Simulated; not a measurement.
# Eu2Nd2In8, r2SCAN: a self-consistent calculation at fixed positions

Program: an electronic-structure code (development build), plane waves with its own PAW datasets. The cell is a known structure type with other elements put in, at an estimated volume. It was generated, and needn't be a real material.

## Input

Lengths are in Å, energies in eV and positions fractional. Keys for the starting density, mixing and convergence are left out.

```yaml
crystal:
  lattice:
    - [4.672189, 0.0, 0.0]
    - [2.336095, -8.641421, 0.0]
    - [0.0, 0.0, -7.651318]
  atoms:
    - { symbol: Eu, position: [0.37429, 0.25142, 0.75] }
    - { symbol: Eu, position: [0.62571, 0.74858, 0.25] }
    - { symbol: Nd, position: [0.72518, 0.54964, 0.75] }
    - { symbol: Nd, position: [0.27482, 0.45036, 0.25] }
    - { symbol: In, position: [0.17947, 0.64106, 0.95079] }
    - { symbol: In, position: [0.82053, 0.35894, 0.45079] }
    - { symbol: In, position: [0.82053, 0.35894, 0.04921] }
    - { symbol: In, position: [0.17947, 0.64106, 0.54921] }
    - { symbol: In, position: [0.5635, 0.873, 0.75] }
    - { symbol: In, position: [0.4365, 0.127, 0.25] }
    - { symbol: In, position: [0.0, 0.0, 0.0] }
    - { symbol: In, position: [0.0, 0.0, 0.5] }
kpoints:
  mp_grid: { grid: [4, 2, 3], shift: [0.5, 0.5, 0.5] }
magnetization:
  spin_polarized: false
scf:
  occupations: { method: fermi_dirac }
  lower_state_search: standard
hamiltonian:
  pseudopotentials: { kind: paw }
  xc: r2scan
basis:
  ecutwfc: 500
```

## Result

- Free energy: -77126.6018 eV per cell, -6427.2168 eV per atom (its zero depends on the PAW datasets)
- Energy extrapolated to zero smearing: -77126.1379 eV per cell
- Valence electrons: 166
- k-points at the start of the run: 12 (the crystal's symmetry wasn't imposed)
- Spin: not polarised

Electrons near each atom are the smooth valence density's integral over a sphere (radii in Å: Eu 1.40, Nd 1.40, In 1.40). The spheres may overlap, only waves up to 11 Å⁻¹ are summed, and the values aren't ionic charges.

| Atom | Electrons |
|---|---|
| Eu 1 | 14.69 |
| Eu 2 | 14.69 |
| Nd 3 | 11.89 |
| Nd 4 | 11.89 |
| In 5 | 11.70 |
| In 6 | 11.71 |
| In 7 | 11.70 |
| In 8 | 11.71 |
| In 9 | 11.52 |
| In 10 | 11.52 |
| In 11 | 11.38 |
| In 12 | 11.38 |

Long-wave Fourier components of the smooth valence density, as its integral over the cell times exp(-iG·r), in electrons:

| h k l | d, Å | Re | Im |
|---|---|---|---|
| 0 1 0 | 8.641 | -13.9 | 0.00 |
| 0 1 1 | 5.729 | -4.78 | 0.00 |
| 0 1 -1 | 5.729 | 4.77 | 0.00 |
| 1 1 0 | 4.510 | -2.28 | 0.00 |
| 1 0 0 | 4.510 | -2.26 | 0.00 |
| 0 2 0 | 4.321 | 1.59 | 0.00 |
| 1 1 1 | 3.885 | -2.45 | 0.00 |
| 1 1 -1 | 3.885 | 2.44 | 0.00 |
| 1 0 1 | 3.885 | 2.45 | 0.00 |
| 1 0 -1 | 3.885 | -2.46 | 0.00 |
| 0 0 2 | 3.826 | -10.3 | 0.00 |
| 0 2 1 | 3.762 | 2.17 | 0.00 |
| 0 2 -1 | 3.762 | -2.16 | 0.00 |
| 1 2 0 | 3.629 | 0.21 | 0.00 |

This state isn't known to be the ground state.
